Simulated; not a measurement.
# Ba2Au4S4, a composed functional: a self-consistent calculation at fixed positions

Program: an electronic-structure code (development build), plane waves with its own PAW datasets. The cell matches entry 4345844 of the Crystallography Open Database, at 1.040 times its volume per atom.

## Input

Lengths are in Å, energies in eV and positions fractional. Keys for the starting density, mixing and convergence are left out.

```yaml
crystal:
  lattice:
    - [0.0, 6.474078, 0.0]
    - [6.474078, 0.0, 0.0]
    - [3.237039, 3.237039, -6.478009]
  atoms:
    - { symbol: Ba, position: [0.375, 0.625, 0.75] }
    - { symbol: Ba, position: [0.625, 0.375, 0.25] }
    - { symbol: Au, position: [0.0, 0.5, 0.5] }
    - { symbol: Au, position: [0.5, 0.0, 0.0] }
    - { symbol: Au, position: [0.0, 0.0, 0.5] }
    - { symbol: Au, position: [0.0, 0.0, 0.0] }
    - { symbol: S, position: [0.1303, 0.3803, 0.2394] }
    - { symbol: S, position: [0.3803, 0.1303, 0.7394] }
    - { symbol: S, position: [0.8697, 0.6197, 0.7606] }
    - { symbol: S, position: [0.6197, 0.8697, 0.2606] }
kpoints:
  mp_grid: { grid: [3, 3, 3], shift: [0.0, 0.0, 0.0] }
magnetization:
  spin_polarized: false
scf:
  occupations: { method: tetrahedron }
  lower_state_search: "off"
hamiltonian:
  pseudopotentials: { kind: paw }
  xc:
    exchange: { pbe: { weight: 1.0, kappa: 0.681, mu: 0.1261 } }
    correlation: lyp
basis:
  ecutwfc: 420
```

## Result

- Free energy: -67158.7135 eV per cell, -6715.8713 eV per atom (its zero depends on the PAW datasets)
- Valence electrons: 120
- k-points at the start of the run: 6
- Spin: not polarised

Electrons near each atom are the smooth valence density's integral over a sphere (radii in Å: Ba 1.40, Au 1.40, S 1.32). The spheres may overlap, only waves up to 11 Å⁻¹ are summed, and the values aren't ionic charges.

| Atom | Electrons |
|---|---|
| Ba 1 | 7.32 |
| Ba 2 | 7.32 |
| Au 3 | 17.89 |
| Au 4 | 17.89 |
| Au 5 | 17.89 |
| Au 6 | 17.89 |
| S 7 | 5.46 |
| S 8 | 5.46 |
| S 9 | 5.46 |
| S 10 | 5.46 |

Long-wave Fourier components of the smooth valence density, as its integral over the cell times exp(-iG·r), in electrons:

| h k l | d, Å | Re | Im |
|---|---|---|---|
| 0 1 0 | 5.791 | 22.6 | 0.00 |
| 0 1 1 | 5.791 | 22.6 | 0.00 |
| 1 0 0 | 5.791 | 22.6 | 0.00 |
| 1 0 1 | 5.791 | -22.6 | 0.00 |
| 1 1 0 | 3.739 | -4.58 | 0.00 |
| 1 1 2 | 3.739 | 4.58 | 0.00 |
| 1 -1 1 | 3.739 | 4.58 | 0.00 |
| 1 -1 -1 | 3.739 | -4.58 | 0.00 |
| 0 1 2 | 3.593 | 32.1 | 0.00 |
| 0 1 -1 | 3.593 | 32.1 | 0.00 |
| 1 0 2 | 3.593 | 32.1 | 0.00 |
| 1 0 -1 | 3.593 | -32.1 | 0.00 |
| 0 0 2 | 3.239 | 30.1 | 0.00 |
| 0 2 1 | 3.237 | 19.5 | 0.00 |

This state isn't known to be the ground state.
